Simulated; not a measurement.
# La9Tl3, r2SCAN: a self-consistent calculation at fixed positions

Program: an electronic-structure code (development build), plane waves with its own PAW datasets. The cell is a slab in vacuum. It was generated, and needn't be a real material.

## Input

Lengths are in Å, energies in eV and positions fractional. Keys for the starting density, mixing and convergence are left out.

```yaml
crystal:
  lattice:
    - [5.083735, 0.0, 0.0]
    - [0.888273, -11.762552, 0.0]
    - [0.0, 0.0, 16.668709]
  atoms:
    - { symbol: La, position: [0.493658, 0.602974, 0.037699] }
    - { symbol: La, position: [0.486548, 0.992708, 0.173835] }
    - { symbol: La, position: [0.489446, 0.388529, 0.314646] }
    - { symbol: La, position: [0.492407, 0.295219, 0.104886] }
    - { symbol: La, position: [0.506048, 0.689852, 0.247708] }
    - { symbol: La, position: [0.489708, 0.081042, 0.388396] }
    - { symbol: La, position: [0.992895, 0.801963, 0.103097] }
    - { symbol: La, position: [0.997111, 0.199731, 0.245925] }
    - { symbol: La, position: [0.00264, 0.587751, 0.387478] }
    - { symbol: Tl, position: [0.001055, 0.100033, 0.03699] }
    - { symbol: Tl, position: [0.997173, 0.497821, 0.178091] }
    - { symbol: Tl, position: [0.996424, 0.894273, 0.320565] }
kpoints:
  mp_grid: { grid: [4, 2, 1], shift: [0.0, 0.5, 0.0] }
magnetization:
  spin_polarized: false
scf:
  occupations: { method: fermi_dirac, width: 0.0515 }
  lower_state_search: "off"
hamiltonian:
  pseudopotentials: { kind: paw }
  xc: r2scan
basis:
  ecutwfc: 500
```

## Result

- Free energy: -90753.5859 eV per cell, -7562.7988 eV per atom (its zero depends on the PAW datasets)
- Energy extrapolated to zero smearing: -90753.4886 eV per cell
- Valence electrons: 138
- k-points at the start of the run: 4
- Spin: not polarised

Electrons near each atom are the smooth valence density's integral over a sphere (radii in Å: La 1.40, Tl 1.40). The spheres may overlap, only waves up to 11 Å⁻¹ are summed, and the values aren't ionic charges.

| Atom | Electrons |
|---|---|
| La 1 | 8.16 |
| La 2 | 8.21 |
| La 3 | 8.23 |
| La 4 | 8.16 |
| La 5 | 8.20 |
| La 6 | 8.12 |
| La 7 | 8.21 |
| La 8 | 8.24 |
| La 9 | 8.15 |
| Tl 10 | 11.25 |
| Tl 11 | 11.32 |
| Tl 12 | 11.29 |

Long-wave Fourier components of the smooth valence density, as its integral over the cell times exp(-iG·r), in electrons:

| h k l | d, Å | Re | Im |
|---|---|---|---|
| 0 0 1 | 16.669 | 24.6 | -95.2 |
| 0 1 0 | 11.763 | 1.79 | 0.18 |
| 0 1 1 | 9.611 | 1.24 | -1.82 |
| 0 1 -1 | 9.611 | -0.59 | -2.65 |
| 0 0 2 | 8.334 | -19.1 | -11.0 |
| 0 1 2 | 6.800 | 1.51 | 1.33 |
| 0 1 -2 | 6.800 | 6.12 | -4.63 |
| 0 2 0 | 5.881 | 10.6 | -13.4 |
| 0 0 3 | 5.556 | 14.9 | -15.5 |
| 0 2 1 | 5.546 | -4.37 | -13.6 |
| 0 2 -1 | 5.546 | -3.91 | -0.79 |
| 1 0 0 | 5.069 | 9.06 | -1.32 |
| 0 1 3 | 5.024 | 7.07 | -2.53 |
| 0 1 -3 | 5.024 | 7.53 | 4.36 |

This state isn't known to be the ground state.
